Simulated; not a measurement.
# Ti2O4, PBE +U with spin-orbit coupling: a self-consistent calculation at fixed positions

Program: an electronic-structure code (development build), plane waves with its own PAW datasets. The cell is strained, with displaced atoms. It was generated, and needn't be a real material.

## Input

Lengths are in Å, energies in eV and positions fractional. Keys for the starting density, mixing and convergence are left out.

```yaml
crystal:
  lattice:
    - [4.749574, -0.002326, 0.001404]
    - [-0.002326, 4.755297, -0.001404]
    - [0.000905, -0.000905, 3.070039]
  atoms:
    - { symbol: Ti, position: [0.009357, 0.030549, 0.029864], spin: 1, spin_axis: [0.00029, -0.00029, 1.0] }
    - { symbol: Ti, position: [0.498857, 0.505733, 0.516918], spin: 1, spin_axis: [0.00029, -0.00029, 1.0] }
    - { symbol: O, position: [0.275755, 0.285937, 0.01784] }
    - { symbol: O, position: [0.214984, 0.781239, 0.522093] }
    - { symbol: O, position: [0.730147, 0.720952, 0.99869] }
    - { symbol: O, position: [0.790781, 0.223403, 0.476999] }
kpoints:
  mp_grid: { grid: [4, 4, 6], shift: [0.0, 0.5, 0.0] }
magnetization:
  noncollinear: true
  spin_orbit: true
scf:
  occupations: { method: fermi_dirac }
hamiltonian:
  pseudopotentials: { kind: paw_fr }
  xc: pbe
  hubbard:
    projectors: all-electron-ortho-atomic
    sites: [{ species: Ti, l: d, u: 6.24, j: 0.46 }]
basis:
  ecutwfc: 420
```

## Result

- Free energy: -7266.7538 eV per cell, -1211.1256 eV per atom (its zero depends on the PAW datasets)
- Energy extrapolated to zero smearing: -7266.7537 eV per cell
- Valence electrons: 48
- k-points at the start of the run: 96
- Spin: spinor wavefunctions, with every site's spin moment under 0.01 μB

Electrons near each atom are the smooth valence density's integral over a sphere (radii in Å: Ti 1.40, O 0.95). The spheres may overlap, only waves up to 11 Å⁻¹ are summed, and the values aren't ionic charges.

| Atom | Electrons |
|---|---|
| Ti 1 | 11.61 |
| Ti 2 | 11.22 |
| O 3 | 5.80 |
| O 4 | 5.72 |
| O 5 | 5.68 |
| O 6 | 5.76 |

Eigenvalues of the Hubbard occupation matrices (spin and orbital together):

- Ti 1 3d: 0.09 0.09 0.15 0.15 0.19 0.19 0.26 0.26 0.31 0.31
- Ti 2 3d: 0.08 0.08 0.14 0.14 0.18 0.18 0.27 0.27 0.31 0.31

Long-wave Fourier components of the smooth valence density, as its integral over the cell times exp(-iG·r), in electrons:

| h k l | d, Å | Re | Im |
|---|---|---|---|
| 0 1 0 | 4.755 | -0.39 | -1.34 |
| 1 0 0 | 4.750 | 1.02 | -0.59 |
| 1 -1 0 | 3.362 | 15.8 | 1.42 |
| 1 1 0 | 3.359 | 15.4 | -2.09 |
| 0 0 1 | 3.070 | -0.02 | -1.10 |
| 0 1 -1 | 2.580 | 11.0 | 0.38 |
| 1 0 1 | 2.579 | 9.85 | -2.06 |
| 0 1 1 | 2.579 | 7.25 | -3.03 |
| 1 0 -1 | 2.578 | 8.69 | 1.53 |
| 0 2 0 | 2.378 | -2.75 | -2.11 |
| 2 0 0 | 2.375 | -2.33 | -0.08 |
| 1 -1 1 | 2.268 | 14.1 | -0.32 |
| 1 -1 -1 | 2.266 | 12.9 | 1.25 |
| 1 1 1 | 2.266 | -14.1 | -0.80 |

This state isn't known to be the ground state.
